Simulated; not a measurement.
# Cs2S2, PBE: a self-consistent calculation at fixed positions

Program: an electronic-structure code (development build), plane waves with its own PAW datasets. The cell matches entry 8103872 of the Crystallography Open Database, at 1.036 times its volume per atom.

## Input

Lengths are in Å, energies in eV and positions fractional. Keys for the starting density, mixing and convergence are left out.

```yaml
crystal:
  lattice:
    - [-2.83905822, 2.83905822, 7.15102652]
    - [2.83905822, -2.83905822, 7.15102652]
    - [2.83905822, 2.83905822, -7.15102652]
  atoms:
    - { symbol: Cs, position: [0.5, 0.5, 0.0] }
    - { symbol: Cs, position: [0.25, 0.75, 0.5] }
    - { symbol: S, position: [0.0, 0.0, 0.0] }
    - { symbol: S, position: [0.75, 0.25, 0.5] }
kpoints:
  mp_grid: { grid: [4, 4, 5], shift: [0.5, 0.5, 0.0] }
magnetization:
  spin_polarized: false
scf:
  occupations: { method: fermi_dirac }
  lower_state_search: "off"
hamiltonian:
  pseudopotentials: { kind: paw }
  xc: pbe
basis:
  ecutwfc: 420
```

## Result

- Free energy: -13146.2669 eV per cell, -3286.5667 eV per atom (its zero depends on the PAW datasets)
- Energy extrapolated to zero smearing: -13146.0965 eV per cell
- Valence electrons: 30
- k-points at the start of the run: 26
- Spin: not polarised

Electrons near each atom are the smooth valence density's integral over a sphere (radii in Å: Cs 1.40, S 1.32). The spheres may overlap, only waves up to 11 Å⁻¹ are summed, and the values aren't ionic charges.

| Atom | Electrons |
|---|---|
| Cs 1 | 6.66 |
| Cs 2 | 6.66 |
| S 3 | 4.94 |
| S 4 | 4.94 |

Long-wave Fourier components of the smooth valence density, as its integral over the cell times exp(-iG·r), in electrons:

| h k l | d, Å | Re | Im |
|---|---|---|---|
| 1 0 -1 | 5.277 | -1.12 | 1.12 |
| 0 1 0 | 5.277 | -1.12 | 1.12 |
| 0 1 -1 | 5.277 | -1.12 | -1.12 |
| 1 0 0 | 5.277 | -1.12 | -1.12 |
| 2 1 -2 | 3.651 | -0.74 | -0.74 |
| 1 2 -2 | 3.651 | -0.74 | 0.74 |
| 1 2 -1 | 3.651 | -0.74 | -0.74 |
| 2 1 -1 | 3.651 | -0.74 | 0.74 |
| 2 2 -2 | 3.575 | 15.0 | 0.00 |
| 1 1 -2 | 3.501 | 14.4 | 0.00 |
| 2 0 -1 | 3.501 | 14.4 | 0.00 |
| 0 2 -1 | 3.501 | 14.4 | 0.00 |
| 1 1 0 | 3.501 | 14.4 | 0.00 |
| 1 -1 -1 | 2.839 | 9.75 | 0.00 |

This state isn't known to be the ground state.
